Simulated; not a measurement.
# Pt3IPr, a composed functional: a self-consistent calculation at fixed positions

Program: an electronic-structure code (development build), plane waves with its own PAW datasets. The cell is a known structure type with other elements put in, at an estimated volume. It was generated, and needn't be a real material.

## Input

Lengths are in Å, energies in eV and positions fractional. Keys for the starting density, mixing and convergence are left out.

```yaml
crystal:
  lattice:
    - [4.529484, 0.0, 0.0]
    - [0.0, 4.529484, 0.0]
    - [0.0, 0.0, 5.731404]
  atoms:
    - { symbol: Pt, position: [0.5, 0.5, 0.1059] }
    - { symbol: I, position: [0.5, 0.5, 0.662] }
    - { symbol: Pt, position: [0.0, 0.5, 0.5] }
    - { symbol: Pt, position: [0.5, 0.0, 0.5] }
    - { symbol: Pr, position: [0.0, 0.0, 0.0] }
kpoints:
  mp_grid: { grid: [2, 2, 2], shift: [0, 0, 0] }
magnetization:
  spin_polarized: false
scf:
  occupations: { method: fermi_dirac }
hamiltonian:
  pseudopotentials: { kind: paw }
  xc: { preset: r2scan0, exx: 0.399 }
basis:
  ecutwfc: 500
```

## Result

The hybrid ran on the mesh above. Its free energy and density were then corrected to a 4×4×3 mesh, by adding the change that an r2SCAN run showed between the two meshes.

- Free energy: -52067.5597 eV per cell, -10413.5119 eV per atom (its zero depends on the PAW datasets)
- Valence electrons: 84
- k-points at the start of the run: 6
- Spin: not polarised

Electrons near each atom are the smooth valence density's integral over a sphere (radii in Å: Pt 1.40, I 1.40, Pr 1.40). The spheres may overlap, only waves up to 11 Å⁻¹ are summed, and the values aren't ionic charges.

| Atom | Electrons |
|---|---|
| Pt 1 | 17.01 |
| I 2 | 15.61 |
| Pt 3 | 17.19 |
| Pt 4 | 17.19 |
| Pr 5 | 10.06 |

Long-wave Fourier components of the smooth valence density, as its integral over the cell times exp(-iG·r), in electrons:

| h k l | d, Å | Re | Im |
|---|---|---|---|
| 0 0 1 | 5.731 | -16.7 | 2.50 |
| 0 1 0 | 4.529 | -19.0 | 0.00 |
| 1 0 0 | 4.529 | -19.0 | 0.00 |
| 0 1 1 | 3.554 | 2.64 | -1.96 |
| 0 1 -1 | 3.554 | 2.64 | 1.96 |
| 1 0 1 | 3.554 | 2.64 | -1.96 |
| 1 0 -1 | 3.554 | 2.64 | 1.96 |
| 1 1 0 | 3.203 | 4.78 | 0.00 |
| 1 -1 0 | 3.203 | 4.78 | 0.00 |
| 0 0 2 | 2.866 | 24.4 | -18.9 |
| 1 1 1 | 2.796 | 28.4 | 1.72 |
| 1 1 -1 | 2.796 | 28.4 | -1.72 |
| 1 -1 1 | 2.796 | 28.4 | 1.72 |
| 1 -1 -1 | 2.796 | 28.4 | -1.72 |

A later search on this cell and these settings reached a state 54 meV per atom lower, so the state above isn't the ground state.
